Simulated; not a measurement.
# CaTiO3, r2SCAN: a self-consistent calculation at fixed positions

Program: an electronic-structure code (development build), plane waves with its own PAW datasets. The cell is strained, with displaced atoms. It was generated, and needn't be a real material.

## Input

Lengths are in Å, energies in eV and positions fractional. Keys for the starting density, mixing and convergence are left out.

```yaml
crystal:
  lattice:
    - [3.779057, -0.00956, 0.047543]
    - [-0.00956, 3.914881, 0.057855]
    - [0.047543, 0.057855, 4.001535]
  atoms:
    - { symbol: Ca, position: [0.983317, 0.976236, 0.011055] }
    - { symbol: Ti, position: [0.511765, 0.505561, 0.490062] }
    - { symbol: O, position: [0.989893, 0.498807, 0.495882] }
    - { symbol: O, position: [0.481437, 0.005349, 0.492789] }
    - { symbol: O, position: [0.506394, 0.49827, 0.992772] }
kpoints:
  mp_grid: { grid: [5, 5, 5], shift: [0.0, 0.0, 0.0] }
magnetization:
  spin_polarized: true
scf:
  occupations: { method: tetrahedron }
hamiltonian:
  pseudopotentials: { kind: paw }
  xc: r2scan
basis:
  ecutwfc: 500
```

## Result

- Free energy: -6040.7092 eV per cell, -1208.1418 eV per atom (its zero depends on the PAW datasets)
- Valence electrons: 40
- k-points at the start of the run: 63
- Spin: collinear, with every site's spin moment under 0.01 μB

Electrons near each atom are the smooth valence density's integral over a sphere (radii in Å: Ca 1.40, Ti 1.40, O 0.95). The spheres may overlap, only waves up to 11 Å⁻¹ are summed, and the values aren't ionic charges.

| Atom | Electrons |
|---|---|
| Ca 1 | 8.31 |
| Ti 2 | 12.12 |
| O 3 | 5.81 |
| O 4 | 5.75 |
| O 5 | 5.74 |

Long-wave Fourier components of the smooth valence density, as the integral over the cell of the density times exp(-iG·r), in electrons:

| h k l | d, Å | Re | Im |
|---|---|---|---|
| 0 0 1 | 3.999 | -6.99 | -1.16 |
| 0 1 0 | 3.914 | -7.01 | 1.04 |
| 1 0 0 | 3.778 | -6.85 | 1.26 |
| 0 1 1 | 2.839 | 7.72 | 0.46 |
| 1 0 1 | 2.781 | 7.55 | 0.38 |
| 0 1 -1 | 2.757 | 7.40 | 0.89 |
| 1 -1 0 | 2.726 | 7.49 | -1.60 |
| 1 0 -1 | 2.713 | 7.29 | 0.49 |
| 1 1 0 | 2.711 | 7.23 | -0.22 |
| 1 1 1 | 2.284 | 9.43 | 1.93 |
| 1 -1 -1 | 2.255 | 9.38 | 0.81 |
| 1 -1 1 | 2.249 | 9.25 | 0.37 |
| 1 1 -1 | 2.205 | 8.96 | 2.26 |
| 0 0 2 | 2.000 | 17.4 | 0.82 |

This state isn't known to be the ground state.
